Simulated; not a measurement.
# Rb2Li2S2O8, PBE: a self-consistent calculation at fixed positions

Program: an electronic-structure code (development build), plane waves with its own PAW datasets. The cell is a known structure type with other elements put in, then strained and with its atoms displaced. It was generated, and needn't be a real material.

## Input

Lengths are in Å, energies in eV and positions fractional. Keys for the starting density, mixing and convergence are left out.

```yaml
crystal:
  lattice:
    - [2.625544, 4.706034, 0.049987]
    - [-2.665284, 4.728978, 0.034977]
    - [0.024951, 0.08154, 8.719392]
  atoms:
    - { symbol: Rb, position: [0.994794, 0.007228, 0.994419] }
    - { symbol: Rb, position: [0.986389, 0.005724, 0.505176] }
    - { symbol: Li, position: [0.335098, 0.326893, 0.313073] }
    - { symbol: Li, position: [0.685753, 0.661092, 0.808543] }
    - { symbol: S, position: [0.33453, 0.337959, 0.70814] }
    - { symbol: S, position: [0.672234, 0.663292, 0.201453] }
    - { symbol: O, position: [0.326633, 0.330629, 0.544417] }
    - { symbol: O, position: [0.691431, 0.656123, 0.042675] }
    - { symbol: O, position: [0.354481, 0.05914, 0.756855] }
    - { symbol: O, position: [0.943889, 0.414187, 0.262415] }
    - { symbol: O, position: [0.578331, 0.357605, 0.757405] }
    - { symbol: O, position: [0.65222, 0.92564, 0.259407] }
    - { symbol: O, position: [0.059451, 0.579187, 0.758596] }
    - { symbol: O, position: [0.430365, 0.631171, 0.264167] }
kpoints:
  mp_grid: { grid: [4, 4, 2], shift: [0.0, 0.5, 0.0] }
magnetization:
  spin_polarized: false
scf:
  occupations: { method: cold, width: 0.1988 }
  lower_state_search: "off"
hamiltonian:
  pseudopotentials: { kind: paw }
  xc: pbe
basis:
  ecutwfc: 420
```

## Result

- Free energy: -13293.4809 eV per cell, -949.5344 eV per atom (its zero depends on the PAW datasets)
- Energy extrapolated to zero smearing: -13293.4809 eV per cell
- Valence electrons: 84
- k-points at the start of the run: 16
- Spin: not polarised

Electrons near each atom are the smooth valence density's integral over a sphere (radii in Å: Rb 1.40, Li 1.40, S 1.32, O 0.95). The spheres may overlap, only waves up to 11 Å⁻¹ are summed, and the values aren't ionic charges.

| Atom | Electrons |
|---|---|
| Rb 1 | 7.46 |
| Rb 2 | 7.46 |
| Li 3 | 3.30 |
| Li 4 | 3.37 |
| S 5 | 10.66 |
| S 6 | 10.67 |
| O 7 | 6.04 |
| O 8 | 6.10 |
| O 9 | 5.91 |
| O 10 | 5.97 |
| O 11 | 6.00 |
| O 12 | 5.98 |
| O 13 | 6.03 |
| O 14 | 5.93 |

Long-wave Fourier components of the smooth valence density, as its integral over the cell times exp(-iG·r), in electrons:

| h k l | d, Å | Re | Im |
|---|---|---|---|
| 0 0 1 | 8.718 | -0.38 | 0.66 |
| 1 1 0 | 4.717 | -6.21 | 0.23 |
| 0 1 0 | 4.631 | -5.97 | -0.80 |
| 1 0 0 | 4.598 | -3.74 | 1.45 |
| 0 0 2 | 4.359 | -20.0 | -2.35 |
| 1 1 1 | 4.181 | -12.1 | -10.8 |
| 1 1 -1 | 4.117 | 11.4 | -11.6 |
| 0 1 1 | 4.097 | 11.3 | 11.9 |
| 1 0 1 | 4.090 | 12.9 | 11.8 |
| 0 1 -1 | 4.083 | -11.7 | 10.5 |
| 1 0 -1 | 4.043 | -11.3 | 11.4 |
| 1 1 2 | 3.231 | 13.9 | 2.44 |
| 1 0 2 | 3.186 | 14.2 | 2.00 |
| 0 1 2 | 3.181 | 13.7 | 1.16 |

This state isn't known to be the ground state.
